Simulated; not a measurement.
# Cd2, PBE: a self-consistent calculation at fixed positions

Program: an electronic-structure code (development build), plane waves with its own PAW datasets. The system is an isolated atom, molecule or cluster in a periodic box.

## Input

Lengths are in Å, energies in eV and positions fractional. Keys for the starting density, mixing and convergence are left out.

```yaml
crystal:
  lattice:
    - [9.461864, 0.0, 0.0]
    - [0.0, 11.85478, 0.0]
    - [0.0, 0.0, 11.58453]
  atoms:
    - { symbol: Cd, position: [0.601552, 0.292437, 0.074791] }
    - { symbol: Cd, position: [0.539145, 0.07007, 0.263] }
kpoints:
  mp_grid: { grid: [1, 1, 1], shift: [0.0, 0.0, 0.0] }
magnetization:
  spin_polarized: false
scf:
  occupations: { method: fermi_dirac }
  lower_state_search: "off"
hamiltonian:
  pseudopotentials: { kind: paw }
  xc: pbe
basis:
  ecutwfc: 420
```

## Result

- Free energy: -16507.4787 eV per cell, -8253.7394 eV per atom (its zero depends on the PAW datasets)
- Energy extrapolated to zero smearing: -16507.4787 eV per cell
- Valence electrons: 40
- k-points at the start of the run: 1
- Spin: not polarised

Electrons near each atom are the smooth valence density's integral over a sphere (radii in Å: Cd 1.40). The spheres may overlap, only waves up to 11 Å⁻¹ are summed, and the values aren't ionic charges.

| Atom | Electrons |
|---|---|
| Cd 1 | 18.60 |
| Cd 2 | 18.60 |

Long-wave Fourier components of the smooth valence density, as its integral over the cell times exp(-iG·r), in electrons:

| h k l | d, Å | Re | Im |
|---|---|---|---|
| 0 1 0 | 11.855 | 12.4 | -27.0 |
| 0 0 1 | 11.585 | 15.7 | -28.1 |
| 1 0 0 | 9.462 | -33.8 | 16.0 |
| 0 1 1 | 8.285 | -22.0 | -30.3 |
| 0 1 -1 | 8.285 | 10.4 | -0.81 |
| 1 1 0 | 7.395 | 0.23 | 23.2 |
| 1 -1 0 | 7.395 | -24.9 | -20.8 |
| 1 0 1 | 7.328 | -2.31 | 34.1 |
| 1 0 -1 | 7.328 | -21.3 | -15.2 |
| 1 1 1 | 6.233 | 30.2 | 16.5 |
| 1 1 -1 | 6.233 | -2.63 | 1.51 |
| 1 -1 1 | 6.233 | -15.4 | 5.88 |
| 1 -1 -1 | 6.233 | 6.67 | -35.2 |
| 0 2 0 | 5.927 | -3.99 | -4.67 |

This state isn't known to be the ground state.
